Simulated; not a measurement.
# RhLiO2, r2SCAN with spin-orbit coupling: a self-consistent calculation at fixed positions

Program: an electronic-structure code (development build), plane waves with its own PAW datasets. The cell is strained, with displaced atoms. It was generated, and needn't be a real material.

## Input

Lengths are in Å, energies in eV and positions fractional. Keys for the starting density, mixing and convergence are left out.

```yaml
crystal:
  lattice:
    - [3.078586, -0.000542, -0.057394]
    - [-1.539763, 2.7375, -0.027709]
    - [-1.630038, 0.809878, 4.840038]
  atoms:
    - { symbol: Rh, position: [0.984907, 0.981881, 0.99934], spin: 1, spin_axis: [-0.31523, 0.15662, 0.936] }
    - { symbol: Li, position: [0.502112, 0.508079, 0.509093] }
    - { symbol: O, position: [0.256179, 0.743461, 0.747028] }
    - { symbol: O, position: [0.740144, 0.257709, 0.249126] }
kpoints:
  mp_grid: { grid: [7, 7, 4], shift: [0.0, 0.5, 0.0] }
magnetization:
  noncollinear: true
  spin_orbit: true
scf:
  occupations: { method: fermi_dirac }
hamiltonian:
  pseudopotentials: { kind: paw_fr }
  xc: r2scan
basis:
  ecutwfc: 500
```

## Result

- Free energy: -7750.6450 eV per cell, -1937.6613 eV per atom (its zero depends on the PAW datasets)
- Energy extrapolated to zero smearing: -7750.6447 eV per cell
- Valence electrons: 32
- k-points at the start of the run: 196
- Spin: spinor wavefunctions, with every site's spin moment under 0.01 μB

Electrons near each atom are the smooth valence density's integral over a sphere (radii in Å: Rh 1.40, Li 1.40, O 0.95). The spheres may overlap, only waves up to 11 Å⁻¹ are summed, and the values aren't ionic charges.

| Atom | Electrons |
|---|---|
| Rh 1 | 16.18 |
| Li 2 | 3.13 |
| O 3 | 5.63 |
| O 4 | 5.62 |

Long-wave Fourier components of the smooth valence density, as the integral over the cell of the density times exp(-iG·r), in electrons:

| h k l | d, Å | Re | Im |
|---|---|---|---|
| 0 0 1 | 4.824 | 11.4 | 0.19 |
| 0 1 0 | 2.709 | 7.52 | 1.19 |
| 1 -1 -1 | 2.644 | 8.59 | -0.38 |
| 1 0 0 | 2.611 | 7.22 | 0.89 |
| 1 0 -1 | 2.558 | 2.93 | 0.92 |
| 0 1 1 | 2.524 | 2.86 | 0.82 |
| 1 -1 0 | 2.506 | 2.92 | -0.23 |
| 0 0 2 | 2.412 | 2.82 | -0.30 |
| 0 1 -1 | 2.227 | 16.2 | 0.76 |
| 1 -1 -2 | 2.168 | 15.6 | -0.03 |
| 1 0 1 | 2.101 | 15.0 | 0.75 |
| 1 0 -2 | 2.021 | 5.76 | 0.44 |
| 1 -1 1 | 1.956 | 4.55 | -0.09 |
| 0 1 2 | 1.948 | 5.35 | 1.04 |

This state isn't known to be the ground state.
